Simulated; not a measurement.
# Sn2Nb2Rh2, PBE with spin-orbit coupling: a self-consistent calculation at fixed positions

Program: an electronic-structure code (development build), plane waves with its own PAW datasets. The cell is strained, with displaced atoms. It was generated, and needn't be a real material.

## Input

Lengths are in Å, energies in eV and positions fractional. Keys for the starting density, mixing and convergence are left out.

```yaml
crystal:
  lattice:
    - [-3.029437, 6.271485, 3.111531]
    - [2.962626, 0.013886, 3.016948]
    - [3.027319, 3.160087, -0.050806]
  atoms:
    - { symbol: Sn, position: [0.089795, 0.346918, 0.294896] }
    - { symbol: Sn, position: [0.627255, 0.910459, 0.230972] }
    - { symbol: Nb, position: [1.2e-05, 0.046065, 0.936504] }
    - { symbol: Nb, position: [0.50751, 0.548249, 0.984757] }
    - { symbol: Rh, position: [0.213162, 0.762299, 0.484926] }
    - { symbol: Rh, position: [0.75045, 0.271762, 0.464198] }
kpoints:
  mp_grid: { grid: [3, 5, 5], shift: [0.5, 0.5, 0.5] }
magnetization:
  noncollinear: true
  spin_orbit: true
scf:
  occupations: { method: cold, width: 0.0693 }
hamiltonian:
  pseudopotentials: { kind: paw_fr }
  xc: pbe
basis:
  ecutwfc: 420
```

## Result

- Free energy: -33964.5957 eV per cell, -5660.7660 eV per atom (its zero depends on the PAW datasets)
- Energy extrapolated to zero smearing: -33964.5943 eV per cell
- Valence electrons: 88
- k-points at the start of the run: 38
- Spin: spinor wavefunctions, with every site's spin moment under 0.01 μB

Electrons near each atom are the smooth valence density's integral over a sphere (radii in Å: Sn 1.40, Nb 1.40, Rh 1.40). The spheres may overlap, only waves up to 11 Å⁻¹ are summed, and the values aren't ionic charges.

| Atom | Electrons |
|---|---|
| Sn 1 | 13.10 |
| Sn 2 | 12.87 |
| Nb 3 | 11.55 |
| Nb 4 | 11.25 |
| Rh 5 | 16.33 |
| Rh 6 | 16.46 |

Long-wave Fourier components of the smooth valence density, as the integral over the cell of the density times exp(-iG·r), in electrons:

| h k l | d, Å | Re | Im |
|---|---|---|---|
| 1 0 0 | 7.146 | 5.51 | 3.24 |
| 1 0 1 | 3.791 | -3.07 | 3.67 |
| 0 1 0 | 3.663 | 1.99 | -2.60 |
| 0 1 1 | 3.628 | -0.66 | 2.55 |
| 0 0 1 | 3.600 | -10.2 | -18.3 |
| 2 0 0 | 3.573 | -3.35 | -23.9 |
| 1 1 1 | 3.519 | -8.25 | 13.1 |
| 1 -1 0 | 3.498 | -10.5 | 17.1 |
| 2 0 1 | 3.144 | 17.0 | 8.94 |
| 1 1 0 | 3.065 | 18.8 | -5.50 |
| 1 -1 -1 | 3.010 | 18.6 | -1.77 |
| 1 0 -1 | 2.841 | -8.25 | 1.33 |
| 2 1 1 | 2.832 | -6.37 | 3.75 |
| 2 -1 0 | 2.794 | -4.47 | -0.54 |

This state isn't known to be the ground state.
